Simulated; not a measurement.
# Fe2As2La, r2SCAN: a self-consistent calculation at fixed positions

Program: an electronic-structure code (development build), plane waves with its own PAW datasets. The cell is a known structure type with other elements put in, at an estimated volume. It was generated, and needn't be a real material.

## Input

Lengths are in Å, energies in eV and positions fractional. Keys for the starting density, mixing and convergence are left out.

```yaml
crystal:
  lattice:
    - [0.0, 4.175726, 0.0]
    - [4.175726, 0.0, 0.0]
    - [2.087863, 2.087863, -5.430578]
  atoms:
    - { symbol: Fe, position: [0.75, 0.25, 0.5] }
    - { symbol: Fe, position: [0.25, 0.75, 0.5] }
    - { symbol: As, position: [0.381, 0.381, 0.238] }
    - { symbol: As, position: [0.619, 0.619, 0.762] }
    - { symbol: La, position: [0.0, 0.0, 0.0] }
kpoints:
  mp_grid: { grid: [5, 5, 4], shift: [0.0, 0.0, 0.5] }
magnetization:
  spin_polarized: false
scf:
  occupations: { method: fermi_dirac }
  lower_state_search: "off"
hamiltonian:
  pseudopotentials: { kind: paw }
  xc: r2scan
basis:
  ecutwfc: 500
```

## Result

- Free energy: -24966.7826 eV per cell, -4993.3565 eV per atom (its zero depends on the PAW datasets)
- Energy extrapolated to zero smearing: -24966.6914 eV per cell
- Valence electrons: 73
- k-points at the start of the run: 30
- Spin: not polarised

Electrons near each atom are the smooth valence density's integral over a sphere (radii in Å: Fe 1.40, As 1.40, La 1.40). The spheres may overlap, only waves up to 11 Å⁻¹ are summed, and the values aren't ionic charges.

| Atom | Electrons |
|---|---|
| Fe 1 | 15.59 |
| Fe 2 | 15.59 |
| As 3 | 14.28 |
| As 4 | 14.28 |
| La 5 | 8.17 |

Long-wave Fourier components of the smooth valence density, as the integral over the cell of the density times exp(-iG·r), in electrons:

| h k l | d, Å | Re | Im |
|---|---|---|---|
| 0 0 1 | 5.431 | -19.0 | 0.00 |
| 0 1 0 | 3.898 | -11.3 | 0.00 |
| 0 1 1 | 3.898 | -11.3 | 0.00 |
| 1 0 0 | 3.898 | -11.3 | 0.00 |
| 1 0 1 | 3.898 | -11.3 | 0.00 |
| 1 1 1 | 2.953 | 0.97 | 0.00 |
| 1 -1 0 | 2.953 | 0.96 | 0.00 |
| 0 1 2 | 2.735 | 15.1 | 0.00 |
| 0 1 -1 | 2.735 | 15.1 | 0.00 |
| 1 0 2 | 2.735 | 15.1 | 0.00 |
| 1 0 -1 | 2.735 | 15.1 | 0.00 |
| 0 0 2 | 2.715 | 6.12 | 0.00 |
| 1 1 0 | 2.594 | 25.2 | 0.00 |
| 1 1 2 | 2.594 | 25.2 | 0.00 |

This state isn't known to be the ground state. Spin polarisation was switched off, and a magnetic state may lie much lower.
